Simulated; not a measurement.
# Ag2Zn2ErO4Bi2Cl, PBE: a self-consistent calculation at fixed positions

Program: an electronic-structure code (development build), plane waves with its own PAW datasets. The cell is a stack of two films. It was generated, and needn't be a real material.

## Input

Lengths are in Å, energies in eV and positions fractional. Keys for the starting density, mixing and convergence are left out.

```yaml
crystal:
  lattice:
    - [3.588226, 0.006565, -0.021615]
    - [0.006565, 3.601685, -0.016126]
    - [-0.09959, -0.074302, 16.41253]
  atoms:
    - { symbol: Ag, position: [0.587307, 0.533881, 0.120424] }
    - { symbol: Ag, position: [0.571874, 0.527068, 0.275535] }
    - { symbol: Zn, position: [0.078486, 0.030762, 0.03928] }
    - { symbol: Zn, position: [0.078929, 0.004755, 0.203725] }
    - { symbol: Er, position: [0.826511, 0.164629, 0.736669] }
    - { symbol: O, position: [0.327298, 0.154646, 0.627291] }
    - { symbol: O, position: [0.818677, 0.642564, 0.63052] }
    - { symbol: O, position: [0.317324, 0.134239, 0.829358] }
    - { symbol: O, position: [0.82189, 0.639438, 0.832447] }
    - { symbol: Bi, position: [0.317119, 0.637687, 0.546457] }
    - { symbol: Bi, position: [0.323529, 0.649289, 0.919449] }
    - { symbol: Cl, position: [0.835391, 0.160208, 0.397423] }
kpoints:
  mp_grid: { grid: [5, 5, 2], shift: [0.5, 0.5, 0.0] }
magnetization:
  spin_polarized: false
scf:
  occupations: { method: fermi_dirac }
  lower_state_search: "off"
hamiltonian:
  pseudopotentials: { kind: paw }
  xc: pbe
basis:
  ecutwfc: 420
```

## Result

- Free energy: -62047.7871 eV per cell, -5170.6489 eV per atom (its zero depends on the PAW datasets)
- Energy extrapolated to zero smearing: -62047.4752 eV per cell
- Valence electrons: 145
- k-points at the start of the run: 26
- Spin: not polarised

Electrons near each atom are the smooth valence density's integral over a sphere (radii in Å: Ag 1.40, Zn 1.40, Er 1.40, O 0.95, Bi 1.40, Cl 1.28). The spheres may overlap, only waves up to 11 Å⁻¹ are summed, and the values aren't ionic charges.

| Atom | Electrons |
|---|---|
| Ag 1 | 18.05 |
| Ag 2 | 17.99 |
| Zn 3 | 11.23 |
| Zn 4 | 11.09 |
| Er 5 | 19.94 |
| O 6 | 5.62 |
| O 7 | 5.61 |
| O 8 | 5.62 |
| O 9 | 5.62 |
| Bi 10 | 12.74 |
| Bi 11 | 12.80 |
| Cl 12 | 6.17 |

Long-wave Fourier components of the smooth valence density, as its integral over the cell times exp(-iG·r), in electrons:

| h k l | d, Å | Re | Im |
|---|---|---|---|
| 0 0 1 | 16.411 | 14.5 | 2.20 |
| 0 0 2 | 8.206 | -22.1 | -18.7 |
| 0 0 3 | 5.470 | -6.23 | 5.76 |
| 0 0 4 | 4.103 | 2.69 | -10.1 |
| 0 1 0 | 3.602 | -10.5 | 0.13 |
| 1 0 0 | 3.588 | -6.90 | 6.18 |
| 0 1 -1 | 3.525 | -7.63 | -10.3 |
| 1 0 -1 | 3.514 | 1.21 | -18.3 |
| 0 1 1 | 3.511 | 11.9 | 18.6 |
| 1 0 1 | 3.496 | 1.45 | 9.53 |
| 0 1 -2 | 3.309 | -2.08 | 18.2 |
| 1 0 -2 | 3.302 | -2.52 | -28.2 |
| 0 1 2 | 3.287 | -2.93 | 17.7 |
| 0 0 5 | 3.282 | -7.37 | 1.52 |

This state isn't known to be the ground state.
